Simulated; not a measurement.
# Rb2Mo2O8, PBE: a self-consistent calculation at fixed positions

Program: an electronic-structure code (development build), plane waves with its own PAW datasets. The cell is a known structure type with other elements put in, then strained and with its atoms displaced. It was generated, and needn't be a real material.

## Input

Lengths are in Å, energies in eV and positions fractional. Keys for the starting density, mixing and convergence are left out.

```yaml
crystal:
  lattice:
    - [-0.028246, 5.59689, -0.114062]
    - [5.544839, -0.028246, -0.068207]
    - [2.834276, 2.911382, -6.364871]
  atoms:
    - { symbol: Rb, position: [0.88664, 0.616962, 0.752596] }
    - { symbol: Rb, position: [0.121397, 0.366177, 0.269084] }
    - { symbol: Mo, position: [0.351874, 0.108144, 0.747636] }
    - { symbol: Mo, position: [0.617952, 0.887268, 0.244041] }
    - { symbol: O, position: [0.179492, 0.250878, 0.928698] }
    - { symbol: O, position: [0.796237, 0.939791, 0.423261] }
    - { symbol: O, position: [0.454006, 0.777469, 0.917623] }
    - { symbol: O, position: [0.286163, 0.661216, 0.430486] }
    - { symbol: O, position: [0.831179, 0.712748, 0.113276] }
    - { symbol: O, position: [0.22116, 0.042218, 0.590701] }
    - { symbol: O, position: [0.61361, 0.224412, 0.05103] }
    - { symbol: O, position: [0.644625, 0.324393, 0.62283] }
kpoints:
  mp_grid: { grid: [4, 4, 3], shift: [0.0, 0.5, 0.0] }
magnetization:
  spin_polarized: false
scf:
  occupations: { method: fermi_dirac }
  lower_state_search: "off"
hamiltonian:
  pseudopotentials: { kind: paw }
  xc: pbe
basis:
  ecutwfc: 420
```

## Result

- Free energy: -20983.4276 eV per cell, -1748.6190 eV per atom (its zero depends on the PAW datasets)
- Energy extrapolated to zero smearing: -20983.2245 eV per cell
- Valence electrons: 94
- k-points at the start of the run: 24
- Spin: not polarised

Electrons near each atom are the smooth valence density's integral over a sphere (radii in Å: Rb 1.40, Mo 1.40, O 0.95). The spheres may overlap, only waves up to 11 Å⁻¹ are summed, and the values aren't ionic charges.

| Atom | Electrons |
|---|---|
| Rb 1 | 7.61 |
| Rb 2 | 7.54 |
| Mo 3 | 14.15 |
| Mo 4 | 13.34 |
| O 5 | 5.62 |
| O 6 | 5.43 |
| O 7 | 5.45 |
| O 8 | 5.58 |
| O 9 | 5.64 |
| O 10 | 5.71 |
| O 11 | 5.56 |
| O 12 | 5.73 |

Long-wave Fourier components of the smooth valence density, as its integral over the cell times exp(-iG·r), in electrons:

| h k l | d, Å | Re | Im |
|---|---|---|---|
| 0 0 1 | 6.268 | 0.22 | 1.84 |
| 1 0 1 | 5.187 | 10.5 | 1.60 |
| 0 1 1 | 5.117 | 9.66 | -0.96 |
| 1 0 0 | 5.032 | -10.9 | -0.93 |
| 0 1 0 | 5.024 | 12.6 | -0.08 |
| 1 -1 0 | 3.959 | 0.50 | -1.64 |
| 1 1 1 | 3.916 | 1.19 | -1.21 |
| 1 0 2 | 3.415 | 11.6 | 0.16 |
| 1 1 2 | 3.392 | 28.4 | 2.02 |
| 0 1 2 | 3.377 | -9.89 | -1.30 |
| 1 -1 1 | 3.364 | 29.8 | 0.40 |
| 1 -1 -1 | 3.330 | -27.0 | 0.40 |
| 0 1 -1 | 3.298 | -14.1 | -2.26 |
| 1 0 -1 | 3.284 | -15.1 | 5.39 |

This state isn't known to be the ground state.
